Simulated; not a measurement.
# Sm6Pt5Mg6, PBE: a self-consistent calculation at fixed positions

Program: an electronic-structure code (development build), plane waves with its own PAW datasets. The cell is a crystal's, with a point defect. It was generated, and needn't be a real material.

## Input

Lengths are in Å, energies in eV and positions fractional. Keys for the starting density, mixing and convergence are left out.

```yaml
crystal:
  lattice:
    - [3.590166, 6.381418, -0.000529]
    - [-3.683002, 6.434681, 4.173706]
    - [0.022238, -0.013512, 8.388839]
  atoms:
    - { symbol: Sm, position: [0.40048, 0.590036, 0.243087] }
    - { symbol: Sm, position: [0.369182, 0.578318, 0.716208] }
    - { symbol: Sm, position: [0.560193, 0.012832, 0.013975] }
    - { symbol: Sm, position: [0.607574, 0.007251, 0.480905] }
    - { symbol: Sm, position: [0.012481, 0.416146, 0.29417] }
    - { symbol: Sm, position: [0.984239, 0.418771, 0.791565] }
    - { symbol: Pt, position: [0.963676, 0.024953, 0.000997] }
    - { symbol: Pt, position: [0.019692, 0.970119, 0.489924] }
    - { symbol: Mg, position: [0.729205, 0.255965, 0.128245] }
    - { symbol: Mg, position: [0.747891, 0.266448, 0.61942] }
    - { symbol: Mg, position: [0.250468, 0.98415, 0.279429] }
    - { symbol: Mg, position: [0.222478, 0.008083, 0.757001] }
    - { symbol: Mg, position: [0.999557, 0.799214, 0.346304] }
    - { symbol: Mg, position: [0.986085, 0.760102, 0.874248] }
    - { symbol: Pt, position: [0.320041, 0.359831, 0.042117] }
    - { symbol: Pt, position: [0.69212, 0.660005, 0.421491] }
    - { symbol: Pt, position: [0.697665, 0.674868, 0.916759] }
kpoints:
  mp_grid: { grid: [3, 3, 3], shift: [0.0, 0.5, 0.5] }
magnetization:
  spin_polarized: false
scf:
  occupations: { method: fermi_dirac }
  lower_state_search: "off"
hamiltonian:
  pseudopotentials: { kind: paw }
  xc: pbe
basis:
  ecutwfc: 420
```

## Result

- Free energy: -123608.8850 eV per cell, -7271.1109 eV per atom (its zero depends on the PAW datasets)
- Energy extrapolated to zero smearing: -123606.4700 eV per cell
- Valence electrons: 246
- k-points at the start of the run: 14
- Spin: not polarised

Electrons near each atom are the smooth valence density's integral over a sphere (radii in Å: Sm 1.40, Pt 1.40, Mg 1.40). The spheres may overlap, only waves up to 11 Å⁻¹ are summed, and the values aren't ionic charges.

| Atom | Electrons |
|---|---|
| Sm 1 | 13.71 |
| Sm 2 | 13.88 |
| Sm 3 | 13.76 |
| Sm 4 | 13.74 |
| Sm 5 | 13.70 |
| Sm 6 | 13.77 |
| Pt 7 | 17.05 |
| Pt 8 | 17.18 |
| Mg 9 | 9.16 |
| Mg 10 | 9.06 |
| Mg 11 | 9.22 |
| Mg 12 | 8.96 |
| Mg 13 | 9.48 |
| Mg 14 | 9.21 |
| Pt 15 | 17.13 |
| Pt 16 | 17.01 |
| Pt 17 | 16.97 |

Long-wave Fourier components of the smooth valence density, as the integral over the cell of the density times exp(-iG·r), in electrons:

| h k l | d, Å | Re | Im |
|---|---|---|---|
| 0 0 1 | 7.029 | 12.7 | -9.37 |
| 0 1 1 | 6.989 | -9.89 | -20.5 |
| 1 1 0 | 6.411 | 7.57 | -1.39 |
| 0 1 0 | 6.378 | 5.68 | 14.6 |
| 1 0 0 | 6.289 | 15.7 | 14.1 |
| 1 0 -1 | 5.516 | -2.77 | -13.9 |
| 1 1 1 | 5.515 | -7.87 | 14.1 |
| 1 1 -1 | 4.216 | -16.5 | 14.1 |
| 1 2 1 | 4.198 | 20.4 | -21.4 |
| 0 1 2 | 4.194 | 3.46 | -4.70 |
| 1 0 1 | 4.146 | -8.72 | -1.34 |
| 1 -1 -1 | 4.130 | 8.29 | 9.99 |
| 0 1 -1 | 3.802 | -5.80 | -10.8 |
| 0 2 1 | 3.783 | -0.67 | 0.51 |

This state isn't known to be the ground state. Spin polarisation was switched off, and a magnetic state may lie much lower.
